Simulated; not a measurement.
# Br8Pa2, BLYP +U: a self-consistent calculation at fixed positions

Program: an electronic-structure code (development build), plane waves with its own PAW datasets. The cell matches entry 1527192 of the Crystallography Open Database, at 1.002 times its volume per atom.

## Input

Lengths are in Å, energies in eV and positions fractional. Keys for the starting density, mixing and convergence are left out.

```yaml
crystal:
  lattice:
    - [-4.415233, 4.415233, 3.981415]
    - [4.415233, -4.415233, 3.981415]
    - [4.415233, 4.415233, -3.981415]
  atoms:
    - { symbol: Br, position: [0.361, 0.804, 0.557] }
    - { symbol: Br, position: [0.804, 0.747, 0.443] }
    - { symbol: Br, position: [0.747, 0.804, 0.943] }
    - { symbol: Br, position: [0.804, 0.361, 0.057] }
    - { symbol: Br, position: [0.639, 0.196, 0.443] }
    - { symbol: Br, position: [0.196, 0.639, 0.943] }
    - { symbol: Br, position: [0.253, 0.196, 0.057] }
    - { symbol: Br, position: [0.196, 0.253, 0.557] }
    - { symbol: Pa, position: [0.125, 0.875, 0.25] }
    - { symbol: Pa, position: [0.875, 0.125, 0.75] }
kpoints:
  mp_grid: { grid: [3, 3, 3], shift: [0.5, 0.5, 0.5] }
magnetization:
  spin_polarized: false
scf:
  occupations: { method: fermi_dirac, width: 0.0345 }
  lower_state_search: "off"
hamiltonian:
  pseudopotentials: { kind: paw }
  xc: blyp
  hubbard:
    projectors: all-electron-ortho-atomic
    sites: [{ species: Br, l: p, u_eff: 3.84 }]
basis:
  ecutwfc: 420
```

## Result

- Free energy: -49722.8247 eV per cell, -4972.2825 eV per atom (its zero depends on the PAW datasets)
- Energy extrapolated to zero smearing: -49722.7549 eV per cell
- Valence electrons: 82
- k-points at the start of the run: 6
- Spin: not polarised

Electrons near each atom are the smooth valence density's integral over a sphere (radii in Å: Br 1.40, Pa 1.40). The spheres may overlap, only waves up to 11 Å⁻¹ are summed, and the values aren't ionic charges.

| Atom | Electrons |
|---|---|
| Br 1 | 6.21 |
| Br 2 | 6.21 |
| Br 3 | 6.21 |
| Br 4 | 6.21 |
| Br 5 | 6.21 |
| Br 6 | 6.21 |
| Br 7 | 6.21 |
| Br 8 | 6.21 |
| Pa 9 | 9.55 |
| Pa 10 | 9.55 |

Eigenvalues of the Hubbard occupation matrices (for one spin):

- Br 1 4p: 0.84 0.90 0.93
- Br 2 4p: 0.84 0.90 0.93
- Br 3 4p: 0.84 0.90 0.93
- Br 4 4p: 0.84 0.90 0.93
- Br 5 4p: 0.84 0.90 0.93
- Br 6 4p: 0.84 0.90 0.93
- Br 7 4p: 0.84 0.90 0.93
- Br 8 4p: 0.84 0.90 0.93

Long-wave Fourier components of the smooth valence density, as its integral over the cell times exp(-iG·r), in electrons:

| h k l | d, Å | Re | Im |
|---|---|---|---|
| 0 1 0 | 5.914 | 13.3 | 0.00 |
| 0 1 -1 | 5.914 | -13.3 | 0.00 |
| 1 0 0 | 5.914 | 13.3 | 0.00 |
| 1 0 -1 | 5.914 | 13.3 | 0.00 |
| 1 -1 1 | 4.415 | -19.5 | 0.00 |
| 1 -1 -1 | 4.415 | 19.5 | 0.00 |
| 0 1 1 | 3.538 | -0.29 | 0.00 |
| 0 1 -2 | 3.538 | 0.29 | 0.00 |
| 1 0 1 | 3.538 | 0.29 | 0.00 |
| 1 0 -2 | 3.538 | 0.29 | 0.00 |
| 1 -2 0 | 3.538 | 0.29 | 0.00 |
| 1 -2 1 | 3.538 | 0.29 | 0.00 |
| 2 -1 0 | 3.538 | 0.29 | 0.00 |
| 2 -1 -1 | 3.538 | -0.29 | 0.00 |

This state isn't known to be the ground state.
